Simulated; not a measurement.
# Cs2Y2Zn2Te5, r2SCAN: a self-consistent calculation at fixed positions

Program: an electronic-structure code (development build), plane waves with its own PAW datasets. The cell is a crystal's, with a point defect. It was generated, and needn't be a real material.

## Input

Lengths are in Å, energies in eV and positions fractional. Keys for the starting density, mixing and convergence are left out.

```yaml
crystal:
  lattice:
    - [4.232245, 0.006139, -0.055629]
    - [2.104428, -8.149406, 0.029865]
    - [0.147243, 0.080145, -11.474031]
  atoms:
    - { symbol: Cs, position: [0.751824, 0.512593, 0.746766] }
    - { symbol: Cs, position: [0.251609, 0.489676, 0.251567] }
    - { symbol: "Y", position: [0.003967, 0.003897, 0.999278] }
    - { symbol: "Y", position: [0.997829, 0.998279, 0.502426] }
    - { symbol: Zn, position: [0.46589, 0.077056, 0.749908] }
    - { symbol: Zn, position: [0.539634, 0.914522, 0.252831] }
    - { symbol: Te, position: [0.374406, 0.24789, 0.945241] }
    - { symbol: Te, position: [0.621553, 0.754663, 0.445927] }
    - { symbol: Te, position: [0.62907, 0.753585, 0.054053] }
    - { symbol: Te, position: [0.059411, 0.889526, 0.750018] }
    - { symbol: Te, position: [0.948778, 0.111806, 0.251537] }
kpoints:
  mp_grid: { grid: [5, 3, 2], shift: [0.0, 0.5, 0.0] }
magnetization:
  spin_polarized: false
scf:
  occupations: { method: gaussian, width: 0.1355 }
  lower_state_search: "off"
hamiltonian:
  pseudopotentials: { kind: paw }
  xc: r2scan
basis:
  ecutwfc: 500
```

## Result

- Free energy: -60728.7653 eV per cell, -5520.7968 eV per atom (its zero depends on the PAW datasets)
- Energy extrapolated to zero smearing: -60728.7652 eV per cell
- Valence electrons: 144
- k-points at the start of the run: 16
- Spin: not polarised

Electrons near each atom are the smooth valence density's integral over a sphere (radii in Å: Cs 1.40, Y 1.40, Zn 1.40, Te 1.40). The spheres may overlap, only waves up to 11 Å⁻¹ are summed, and the values aren't ionic charges.

| Atom | Electrons |
|---|---|
| Cs 1 | 6.68 |
| Cs 2 | 6.69 |
| Y 3 | 8.86 |
| Y 4 | 8.76 |
| Zn 5 | 11.25 |
| Zn 6 | 11.32 |
| Te 7 | 14.28 |
| Te 8 | 14.29 |
| Te 9 | 14.27 |
| Te 10 | 14.33 |
| Te 11 | 14.31 |

Long-wave Fourier components of the smooth valence density, as its integral over the cell times exp(-iG·r), in electrons:

| h k l | d, Å | Re | Im |
|---|---|---|---|
| 0 0 1 | 11.470 | 13.9 | -4.77 |
| 0 1 0 | 8.152 | 47.5 | 15.1 |
| 0 1 -1 | 6.689 | -5.89 | -14.2 |
| 0 1 1 | 6.601 | 5.81 | -13.2 |
| 0 0 2 | 5.735 | -12.4 | 8.85 |
| 0 1 -2 | 4.722 | -18.2 | 8.91 |
| 0 1 2 | 4.660 | -2.34 | 9.86 |
| 1 0 0 | 4.098 | -7.95 | 7.91 |
| 1 1 0 | 4.093 | -9.11 | -8.87 |
| 0 2 0 | 4.076 | 1.89 | 1.04 |
| 1 0 1 | 3.895 | 4.36 | -5.08 |
| 1 1 1 | 3.881 | -20.0 | 10.2 |
| 0 2 -1 | 3.858 | -6.45 | -5.75 |
| 1 1 -1 | 3.829 | 4.36 | 4.46 |

This state isn't known to be the ground state.
